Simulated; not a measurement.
# Li2P2H4O4, a composed functional: a self-consistent calculation at fixed positions

Program: an electronic-structure code (development build), plane waves with its own PAW datasets. The cell is a slab in vacuum. It was generated, and needn't be a real material.

## Input

Lengths are in Å, energies in eV and positions fractional. Keys for the starting density, mixing and convergence are left out.

```yaml
crystal:
  lattice:
    - [6.382531, 0.0, 0.0]
    - [0.013244, 5.193468, 0.0]
    - [0.0, 0.0, 20.25192246]
  atoms:
    - { symbol: Li, position: [0.111331, 0.005244, 0.4994464] }
    - { symbol: Li, position: [0.10849, 0.500924, 0.49752288] }
    - { symbol: P, position: [0.77259, 0.74577, 0.41971324] }
    - { symbol: P, position: [0.462974, 0.75404, 0.58028676] }
    - { symbol: H, position: [0.627663, 0.582548, 0.4354442] }
    - { symbol: H, position: [0.598502, 0.567764, 0.56624545] }
    - { symbol: H, position: [0.595833, 0.940573, 0.56802608] }
    - { symbol: H, position: [0.625349, 0.933066, 0.43304268] }
    - { symbol: O, position: [0.931453, 0.759831, 0.46371583] }
    - { symbol: O, position: [0.293648, 0.751369, 0.5371197] }
    - { symbol: O, position: [0.018876, 0.256524, 0.55918892] }
    - { symbol: O, position: [0.202541, 0.251986, 0.43847749] }
kpoints:
  mp_grid: { grid: [3, 4, 1], shift: [0.5, 0.5, 0.0] }
magnetization:
  spin_polarized: false
scf:
  occupations: { method: fermi_dirac }
  lower_state_search: "off"
hamiltonian:
  pseudopotentials: { kind: paw }
  xc: { exchange: r2scan, correlation: pbe }
efield:
  axis: 3
  dipole_correction: true
  amplitude: 0.074
basis:
  ecutwfc: 500
```

## Result

- Free energy: -4257.4484 eV per cell, -354.7874 eV per atom (its zero depends on the PAW datasets)
- Energy extrapolated to zero smearing: -4257.2066 eV per cell
- Valence electrons: 44
- k-points at the start of the run: 6
- Spin: not polarised

Electrons near each atom are the smooth valence density's integral over a sphere (radii in Å: Li 1.40, P 1.39, H 0.66, O 0.95). The spheres may overlap, only waves up to 11 Å⁻¹ are summed, and the values aren't ionic charges.

| Atom | Electrons |
|---|---|
| Li 1 | 4.10 |
| Li 2 | 4.07 |
| P 3 | 7.30 |
| P 4 | 7.07 |
| H 5 | 0.86 |
| H 6 | 0.83 |
| H 7 | 0.84 |
| H 8 | 0.79 |
| O 9 | 6.13 |
| O 10 | 6.06 |
| O 11 | 5.37 |
| O 12 | 5.37 |

Long-wave Fourier components of the smooth valence density, as its integral over the cell times exp(-iG·r), in electrons:

| h k l | d, Å | Re | Im |
|---|---|---|---|
| 0 0 1 | 20.252 | -40.8 | -0.12 |
| 0 0 2 | 10.126 | 32.0 | 0.20 |
| 0 0 3 | 6.751 | -20.4 | -0.20 |
| 1 0 0 | 6.383 | 9.17 | -7.39 |
| 1 0 1 | 6.087 | -6.92 | 5.21 |
| 1 0 -1 | 6.087 | -11.3 | 9.54 |
| 1 0 2 | 5.399 | 5.14 | -3.53 |
| 1 0 -2 | 5.399 | 12.7 | -10.9 |
| 0 1 0 | 5.194 | 0.15 | 7.89 |
| 0 0 4 | 5.063 | 8.74 | 0.15 |
| 0 1 1 | 5.031 | -0.21 | -7.34 |
| 0 1 -1 | 5.031 | -0.08 | -7.27 |
| 1 0 3 | 4.638 | -3.86 | 2.42 |
| 1 0 -3 | 4.638 | -12.7 | 10.9 |

This state isn't known to be the ground state.
